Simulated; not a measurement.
# SnTeSc2, RPBE: a self-consistent calculation at fixed positions

Program: an electronic-structure code (development build), plane waves with its own PAW datasets. The cell is a known structure type with other elements put in, at an estimated volume. It was generated, and needn't be a real material.

## Input

Lengths are in Å, energies in eV and positions fractional. Keys for the starting density, mixing and convergence are left out.

```yaml
crystal:
  lattice:
    - [3.587626, 0.0, 0.0]
    - [0.0, 3.587626, 0.0]
    - [0.0, 0.0, 7.660613]
  atoms:
    - { symbol: Sn, position: [0.0, 0.0, 0.5] }
    - { symbol: Te, position: [0.0, 0.0, 0.0] }
    - { symbol: Sc, position: [0.5, 0.5, 0.215] }
    - { symbol: Sc, position: [0.5, 0.5, 0.785] }
kpoints:
  mp_grid: { grid: [5, 5, 3], shift: [0.5, 0.5, 0.5] }
magnetization:
  spin_polarized: false
scf:
  occupations: { method: gaussian, width: 0.0209 }
  lower_state_search: "off"
hamiltonian:
  pseudopotentials: { kind: paw }
  xc: rpbe
basis:
  ecutwfc: 420
```

## Result

- Free energy: -17304.2769 eV per cell, -4326.0692 eV per atom (its zero depends on the PAW datasets)
- Energy extrapolated to zero smearing: -17304.2755 eV per cell
- Valence electrons: 52
- k-points at the start of the run: 12
- Spin: not polarised

Electrons near each atom are the smooth valence density's integral over a sphere (radii in Å: Sn 1.40, Te 1.40, Sc 1.40). The spheres may overlap, only waves up to 11 Å⁻¹ are summed, and the values aren't ionic charges.

| Atom | Electrons |
|---|---|
| Sn 1 | 12.17 |
| Te 2 | 14.30 |
| Sc 3 | 9.46 |
| Sc 4 | 9.46 |

Long-wave Fourier components of the smooth valence density, as its integral over the cell times exp(-iG·r), in electrons:

| h k l | d, Å | Re | Im |
|---|---|---|---|
| 0 0 1 | 7.661 | 6.13 | 0.00 |
| 0 0 2 | 3.830 | 7.47 | 0.00 |
| 0 1 0 | 3.588 | 5.80 | 0.00 |
| 1 0 0 | 3.588 | 5.80 | 0.00 |
| 0 1 1 | 3.249 | -1.63 | 0.00 |
| 0 1 -1 | 3.249 | -1.63 | 0.00 |
| 1 0 1 | 3.249 | -1.63 | 0.00 |
| 1 0 -1 | 3.249 | -1.63 | 0.00 |
| 0 1 2 | 2.618 | 25.4 | 0.00 |
| 0 1 -2 | 2.618 | 25.4 | 0.00 |
| 1 0 2 | 2.618 | 25.4 | 0.00 |
| 1 0 -2 | 2.618 | 25.4 | 0.00 |
| 0 0 3 | 2.554 | -5.53 | 0.00 |
| 1 1 0 | 2.537 | 25.7 | 0.00 |

This state isn't known to be the ground state.
